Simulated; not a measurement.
# CsIn3Ga2S8, r2SCAN: a self-consistent calculation at fixed positions

Program: an electronic-structure code (development build), plane waves with its own PAW datasets. The cell is a crystal's, with a point defect. It was generated, and needn't be a real material.

## Input

Lengths are in Å, energies in eV and positions fractional. Keys for the starting density, mixing and convergence are left out.

```yaml
crystal:
  lattice:
    - [3.941288, 6.822528, -0.07077]
    - [-3.916755, 6.808363, -0.087653]
    - [0.013596, -0.073657, 6.331862]
  atoms:
    - { symbol: Cs, position: [0.004019, 0.00077, 0.496443] }
    - { symbol: In, position: [0.488787, 0.542103, 0.980875] }
    - { symbol: In, position: [0.001691, 0.484794, 0.001315] }
    - { symbol: In, position: [0.513879, 0.02914, 0.019003] }
    - { symbol: Ga, position: [0.654156, 0.665624, 0.590073] }
    - { symbol: Ga, position: [0.345346, 0.306139, 0.418036] }
    - { symbol: S, position: [0.672451, 0.665126, 0.266044] }
    - { symbol: S, position: [0.349442, 0.356122, 0.762191] }
    - { symbol: S, position: [0.78736, 0.399139, 0.752851] }
    - { symbol: S, position: [0.822837, 0.80083, 0.758683] }
    - { symbol: S, position: [0.350264, 0.816308, 0.765314] }
    - { symbol: S, position: [0.190943, 0.657969, 0.208989] }
    - { symbol: S, position: [0.645918, 0.166414, 0.227074] }
    - { symbol: S, position: [0.149935, 0.223711, 0.218977] }
kpoints:
  mp_grid: { grid: [3, 3, 3], shift: [0.5, 0.5, 0.5] }
magnetization:
  spin_polarized: false
scf:
  occupations: { method: fermi_dirac, width: 0.032 }
  lower_state_search: "off"
hamiltonian:
  pseudopotentials: { kind: paw }
  xc: r2scan
basis:
  ecutwfc: 500
```

## Result

- Free energy: -37357.0418 eV per cell, -2668.3601 eV per atom (its zero depends on the PAW datasets)
- Energy extrapolated to zero smearing: -37357.0418 eV per cell
- Valence electrons: 122
- k-points at the start of the run: 14
- Spin: not polarised

Electrons near each atom are the smooth valence density's integral over a sphere (radii in Å: Cs 1.40, In 1.40, Ga 1.40, S 1.32). The spheres may overlap, only waves up to 11 Å⁻¹ are summed, and the values aren't ionic charges.

| Atom | Electrons |
|---|---|
| Cs 1 | 6.81 |
| In 2 | 11.54 |
| In 3 | 11.43 |
| In 4 | 11.42 |
| Ga 5 | 12.73 |
| Ga 6 | 12.08 |
| S 7 | 5.50 |
| S 8 | 5.41 |
| S 9 | 5.57 |
| S 10 | 5.34 |
| S 11 | 5.45 |
| S 12 | 5.30 |
| S 13 | 5.47 |
| S 14 | 5.48 |

Long-wave Fourier components of the smooth valence density, as its integral over the cell times exp(-iG·r), in electrons:

| h k l | d, Å | Re | Im |
|---|---|---|---|
| 1 0 0 | 6.818 | -20.7 | 0.87 |
| 1 1 0 | 6.814 | -17.6 | -1.11 |
| 0 1 0 | 6.797 | -19.7 | 0.84 |
| 0 0 1 | 6.330 | 10.1 | 0.59 |
| 1 1 -1 | 4.693 | -17.0 | -1.61 |
| 0 1 -1 | 4.668 | 5.95 | 5.10 |
| 1 0 -1 | 4.657 | 5.86 | 0.49 |
| 1 0 1 | 4.621 | -14.7 | -3.57 |
| 0 1 1 | 4.597 | -20.5 | -4.47 |
| 1 1 1 | 4.585 | 5.99 | 5.53 |
| 2 1 0 | 3.939 | 15.3 | -4.30 |
| 1 -1 0 | 3.929 | 15.8 | 1.10 |
| 1 2 0 | 3.927 | 18.5 | 15.1 |
| 2 0 0 | 3.409 | 8.56 | -1.62 |

This state isn't known to be the ground state.
